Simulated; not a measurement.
# Cd, r2SCAN: a self-consistent calculation at fixed positions

Program: an electronic-structure code (development build), plane waves with its own PAW datasets. The cell is a known structure type with other elements put in, then strained and with its atoms displaced. It was generated, and needn't be a real material.

## Input

Lengths are in Å, energies in eV and positions fractional. Keys for the starting density, mixing and convergence are left out.

```yaml
crystal:
  lattice:
    - [-0.05199, 2.132916, 2.066446]
    - [2.099231, -0.146439, 2.160895]
    - [2.027047, 2.155181, -0.074255]
  atoms:
    - { symbol: Cd, position: [0.960354, 0.005291, 0.006667] }
kpoints:
  mp_grid: { grid: [7, 7, 7], shift: [0.0, 0.5, 0.5] }
magnetization:
  spin_polarized: false
scf:
  occupations: { method: methfessel_paxton, width: 0.0583 }
  lower_state_search: "off"
hamiltonian:
  pseudopotentials: { kind: paw }
  xc: r2scan
basis:
  ecutwfc: 500
```

## Result

- Free energy: -8268.0991 eV per cell, -8268.0991 eV per atom (its zero depends on the PAW datasets)
- Energy extrapolated to zero smearing: -8268.0991 eV per cell
- Valence electrons: 20
- k-points at the start of the run: 172
- Spin: not polarised

Electrons near each atom are the smooth valence density's integral over a sphere (radii in Å: Cd 1.40). The spheres may overlap, only waves up to 11 Å⁻¹ are summed, and the values aren't ionic charges.

| Atom | Electrons |
|---|---|
| Cd 1 | 18.82 |

Long-wave Fourier components of the smooth valence density, as its integral over the cell times exp(-iG·r), in electrons:

| h k l | d, Å | Re | Im |
|---|---|---|---|
| 0 1 0 | 2.600 | 12.1 | -0.40 |
| 0 0 1 | 2.487 | 11.6 | -0.49 |
| 1 0 0 | 2.458 | 11.1 | 2.83 |
| 1 1 1 | 2.380 | 11.0 | 1.93 |
| 1 0 1 | 2.209 | 10.1 | 2.12 |
| 1 1 0 | 2.146 | 9.78 | 2.14 |
| 0 1 1 | 2.087 | 9.68 | -0.73 |
| 0 1 -1 | 1.602 | 6.65 | 0.06 |
| 1 -1 0 | 1.562 | 6.10 | 1.77 |
| 1 2 1 | 1.501 | 5.82 | 0.82 |
| 1 0 -1 | 1.491 | 5.57 | 1.67 |
| 2 1 1 | 1.484 | 5.25 | 2.36 |
| 1 1 2 | 1.476 | 5.64 | 0.75 |
| 1 -1 1 | 1.375 | 4.71 | 1.15 |

This state isn't known to be the ground state.
